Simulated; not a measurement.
# Cr2C2S4Nd2, r2SCAN: a self-consistent calculation at fixed positions

Program: an electronic-structure code (development build), plane waves with its own PAW datasets. The cell is a known structure type with other elements put in, then strained and with its atoms displaced. It was generated, and needn't be a real material.

## Input

Lengths are in Å, energies in eV and positions fractional. Keys for the starting density, mixing and convergence are left out.

```yaml
crystal:
  lattice:
    - [0.023792, 0.052579, 3.692413]
    - [0.093085, -8.143382, -0.112859]
    - [5.724083, -0.021197, 1.883255]
  atoms:
    - { symbol: Cr, position: [0.498448, 0.498726, 0.000503] }
    - { symbol: Cr, position: [0.005552, 0.00681, 0.001652] }
    - { symbol: C, position: [0.830002, 0.939114, 0.33546] }
    - { symbol: C, position: [0.18127, 0.063248, 0.665408] }
    - { symbol: S, position: [0.53824, 0.799594, 0.910448] }
    - { symbol: S, position: [0.457528, 0.20056, 0.080503] }
    - { symbol: Nd, position: [0.271733, 0.798507, 0.466489] }
    - { symbol: Nd, position: [0.72879, 0.207439, 0.531664] }
    - { symbol: S, position: [0.855724, 0.529385, 0.270888] }
    - { symbol: S, position: [0.135301, 0.467008, 0.730283] }
kpoints:
  mp_grid: { grid: [5, 3, 3], shift: [0.0, 0.5, 0.0] }
magnetization:
  spin_polarized: false
scf:
  occupations: { method: gaussian, width: 0.0383 }
  lower_state_search: standard
hamiltonian:
  pseudopotentials: { kind: paw }
  xc: r2scan
basis:
  ecutwfc: 500
```

## Result

- Free energy: -25581.6963 eV per cell, -2558.1696 eV per atom (its zero depends on the PAW datasets)
- Energy extrapolated to zero smearing: -25581.6787 eV per cell
- Valence electrons: 88
- k-points at the start of the run: 23
- Spin: not polarised

Electrons near each atom are the smooth valence density's integral over a sphere (radii in Å: Cr 1.40, C 1.06, S 1.32, Nd 1.40). The spheres may overlap, only waves up to 11 Å⁻¹ are summed, and the values aren't ionic charges.

| Atom | Electrons |
|---|---|
| Cr 1 | 13.31 |
| Cr 2 | 13.63 |
| C 3 | 3.76 |
| C 4 | 3.75 |
| S 5 | 5.30 |
| S 6 | 5.35 |
| Nd 7 | 11.64 |
| Nd 8 | 11.64 |
| S 9 | 5.36 |
| S 10 | 5.36 |

Long-wave Fourier components of the smooth valence density, as its integral over the cell times exp(-iG·r), in electrons:

| h k l | d, Å | Re | Im |
|---|---|---|---|
| 0 1 0 | 8.140 | 6.67 | -0.96 |
| 0 0 1 | 5.711 | 6.55 | -0.03 |
| 0 1 1 | 4.720 | -1.77 | -0.67 |
| 0 1 -1 | 4.632 | -8.75 | -0.43 |
| 0 2 0 | 4.070 | 12.3 | -0.09 |
| 1 0 1 | 3.526 | 0.20 | -0.82 |
| 1 0 0 | 3.499 | -1.69 | -0.50 |
| 0 2 1 | 3.346 | 25.5 | -1.53 |
| 0 2 -1 | 3.284 | 23.9 | -0.81 |
| 1 -1 1 | 3.260 | 25.7 | 0.03 |
| 1 -1 0 | 3.253 | 6.25 | -0.32 |
| 1 1 1 | 3.211 | 6.67 | -0.84 |
| 1 1 0 | 3.176 | 24.7 | -1.07 |
| 0 0 2 | 2.855 | 24.7 | 0.06 |

This state isn't known to be the ground state.
